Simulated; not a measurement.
# Ba2Gd2Te2Se6, r2SCAN: a self-consistent calculation at fixed positions

Program: an electronic-structure code (development build), plane waves with its own PAW datasets. The cell is a known structure type with other elements put in, at an estimated volume. It was generated, and needn't be a real material.

## Input

Lengths are in Å, energies in eV and positions fractional. Keys for the starting density, mixing and convergence are left out.

```yaml
crystal:
  lattice:
    - [4.308706, 0.0, 0.0]
    - [2.154353, -7.153973, 0.0]
    - [0.0, 0.0, -10.987464]
  atoms:
    - { symbol: Ba, position: [0.74636, 0.50728, 0.75] }
    - { symbol: Ba, position: [0.25364, 0.49272, 0.25] }
    - { symbol: Gd, position: [0.0, 0.0, 0.0] }
    - { symbol: Gd, position: [0.0, 0.0, 0.5] }
    - { symbol: Te, position: [0.46756, 0.06488, 0.75] }
    - { symbol: Te, position: [0.53244, 0.93512, 0.25] }
    - { symbol: Se, position: [0.36362, 0.27276, 0.93771] }
    - { symbol: Se, position: [0.63638, 0.72724, 0.43771] }
    - { symbol: Se, position: [0.63638, 0.72724, 0.06229] }
    - { symbol: Se, position: [0.36362, 0.27276, 0.56229] }
    - { symbol: Se, position: [0.06933, 0.86134, 0.75] }
    - { symbol: Se, position: [0.93067, 0.13866, 0.25] }
kpoints:
  mp_grid: { grid: [4, 3, 2], shift: [0.0, 0.0, 0.0] }
magnetization:
  spin_polarized: false
scf:
  occupations: { method: fermi_dirac }
  lower_state_search: standard
hamiltonian:
  pseudopotentials: { kind: paw }
  xc: r2scan
basis:
  ecutwfc: 500
```

## Result

- Free energy: -77475.7447 eV per cell, -6456.3121 eV per atom (its zero depends on the PAW datasets)
- Energy extrapolated to zero smearing: -77475.5896 eV per cell
- Valence electrons: 184
- k-points at the start of the run: 14
- Spin: not polarised

Electrons near each atom are the smooth valence density's integral over a sphere (radii in Å: Ba 1.40, Gd 1.40, Te 1.40, Se 1.40). The spheres may overlap, only waves up to 11 Å⁻¹ are summed, and the values aren't ionic charges.

| Atom | Electrons |
|---|---|
| Ba 1 | 7.32 |
| Ba 2 | 7.32 |
| Gd 3 | 15.85 |
| Gd 4 | 15.85 |
| Te 5 | 14.31 |
| Te 6 | 14.31 |
| Se 7 | 15.15 |
| Se 8 | 15.15 |
| Se 9 | 15.15 |
| Se 10 | 15.15 |
| Se 11 | 15.27 |
| Se 12 | 15.27 |

Long-wave Fourier components of the smooth valence density, as its integral over the cell times exp(-iG·r), in electrons:

| h k l | d, Å | Re | Im |
|---|---|---|---|
| 0 1 0 | 7.154 | 52.9 | 0.00 |
| 0 1 1 | 5.995 | 9.84 | 0.00 |
| 0 1 -1 | 5.995 | -9.84 | 0.00 |
| 0 0 2 | 5.494 | 1.44 | 0.00 |
| 0 1 2 | 4.357 | -6.27 | 0.00 |
| 0 1 -2 | 4.357 | -6.27 | 0.00 |
| 1 0 0 | 4.126 | -7.41 | 0.00 |
| 1 1 0 | 4.126 | -7.41 | 0.00 |
| 1 0 1 | 3.862 | 19.7 | 0.00 |
| 1 0 -1 | 3.862 | -19.7 | 0.00 |
| 1 1 1 | 3.862 | -19.7 | 0.00 |
| 1 1 -1 | 3.862 | 19.7 | 0.00 |
| 0 2 0 | 3.577 | -3.00 | 0.00 |
| 0 2 1 | 3.401 | -12.6 | 0.00 |

This state isn't known to be the ground state.
